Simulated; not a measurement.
# SmBi, PBE: a self-consistent calculation at fixed positions

Program: an electronic-structure code (development build), plane waves with its own PAW datasets. The cell is a known structure type with other elements put in, then strained and with its atoms displaced. It was generated, and needn't be a real material.

## Input

Lengths are in Å, energies in eV and positions fractional. Keys for the starting density, mixing and convergence are left out.

```yaml
crystal:
  lattice:
    - [-0.000637, 3.172801, 3.176521]
    - [3.175855, 0.00518, 3.170704]
    - [3.172394, 3.163524, 0.00864]
  atoms:
    - { symbol: Sm, position: [0.00488, 0.99133, 0.004037] }
    - { symbol: Bi, position: [0.476659, 0.50844, 0.474356] }
kpoints:
  mp_grid: { grid: [5, 5, 5], shift: [0.5, 0.5, 0.0] }
magnetization:
  spin_polarized: false
scf:
  occupations: { method: fermi_dirac }
  lower_state_search: "off"
hamiltonian:
  pseudopotentials: { kind: paw }
  xc: pbe
basis:
  ecutwfc: 420
```

## Result

- Free energy: -20638.2043 eV per cell, -10319.1021 eV per atom (its zero depends on the PAW datasets)
- Energy extrapolated to zero smearing: -20637.7887 eV per cell
- Valence electrons: 31
- k-points at the start of the run: 63
- Spin: not polarised

Electrons near each atom are the smooth valence density's integral over a sphere (radii in Å: Sm 1.40, Bi 1.40). The spheres may overlap, only waves up to 11 Å⁻¹ are summed, and the values aren't ionic charges.

| Atom | Electrons |
|---|---|
| Sm 1 | 13.70 |
| Bi 2 | 13.07 |

Long-wave Fourier components of the smooth valence density, as its integral over the cell times exp(-iG·r), in electrons:

| h k l | d, Å | Re | Im |
|---|---|---|---|
| 1 0 0 | 3.666 | 0.72 | -1.73 |
| 1 1 1 | 3.665 | 0.94 | -2.45 |
| 0 1 0 | 3.657 | 0.63 | 1.07 |
| 0 0 1 | 3.652 | 0.75 | -1.81 |
| 0 1 1 | 3.174 | 17.4 | 1.17 |
| 1 1 0 | 3.169 | 17.4 | 1.00 |
| 1 0 1 | 3.166 | 17.0 | 2.04 |
| 2 1 1 | 2.245 | 11.0 | 1.86 |
| 1 2 1 | 2.244 | 11.3 | 1.38 |
| 1 -1 0 | 2.243 | 11.3 | 0.52 |
| 1 0 -1 | 2.242 | 11.4 | -0.11 |
| 1 1 2 | 2.240 | 11.0 | 1.96 |
| 0 1 -1 | 2.235 | 11.2 | -0.62 |
| 1 -1 -1 | 1.915 | 0.82 | -0.46 |

This state isn't known to be the ground state.
